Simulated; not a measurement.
# Cr, r2SCAN: a self-consistent calculation at fixed positions

Program: an electronic-structure code (development build), plane waves with its own PAW datasets. The system is an isolated atom, molecule or cluster in a periodic box.

## Input

Lengths are in Å, energies in eV and positions fractional. Keys for the starting density, mixing and convergence are left out.

```yaml
crystal:
  lattice:
    - [9.104797, 0.0, 0.0]
    - [0.0, 9.104797, 0.0]
    - [0.0, 0.0, 9.104797]
  atoms:
    - { symbol: Cr, position: [0.5, 0.5, 0.5], spin: 6.0 }
kpoints:
  mp_grid: { grid: [1, 1, 1], shift: [0.0, 0.0, 0.0] }
magnetization:
  spin_polarized: true
scf:
  occupations: { method: gaussian, width: 0.1597 }
hamiltonian:
  pseudopotentials: { kind: paw }
  xc: r2scan
basis:
  ecutwfc: 500
```

## Result

- Free energy: -3379.2397 eV per cell, -3379.2397 eV per atom (its zero depends on the PAW datasets)
- Energy extrapolated to zero smearing: -3379.2397 eV per cell
- Valence electrons: 14
- k-points at the start of the run: 1
- Spin: collinear
- Total spin moment of the cell: about 6.0 μB

Electrons near each atom are the smooth valence density's integral over a sphere (radii in Å: Cr 1.40). The spheres may overlap, only waves up to 11 Å⁻¹ are summed, and the values aren't ionic charges. The spin moments are the program's own, from other spheres that don't overlap.

| Atom | Electrons | Spin moment, μB |
|---|---|---|
| Cr 1 | 12.80 | 5.99 |

Long-wave Fourier components of the smooth valence density, as its integral over the cell times exp(-iG·r), in electrons:

| h k l | d, Å | Re | Im |
|---|---|---|---|
| 0 0 1 | 9.105 | -13.3 | 0.00 |
| 0 1 0 | 9.105 | -13.3 | 0.00 |
| 1 0 0 | 9.105 | -13.3 | 0.00 |
| 0 1 1 | 6.438 | 12.6 | 0.00 |
| 0 1 -1 | 6.438 | 12.6 | 0.00 |
| 1 0 1 | 6.438 | 12.6 | 0.00 |
| 1 0 -1 | 6.438 | 12.6 | 0.00 |
| 1 1 0 | 6.438 | 12.6 | 0.00 |
| 1 -1 0 | 6.438 | 12.6 | 0.00 |
| 1 1 1 | 5.257 | -12.0 | 0.00 |
| 1 1 -1 | 5.257 | -12.0 | 0.00 |
| 1 -1 1 | 5.257 | -12.0 | 0.00 |
| 1 -1 -1 | 5.257 | -12.0 | 0.00 |
| 0 0 2 | 4.552 | 11.5 | 0.00 |

This state isn't known to be the ground state.
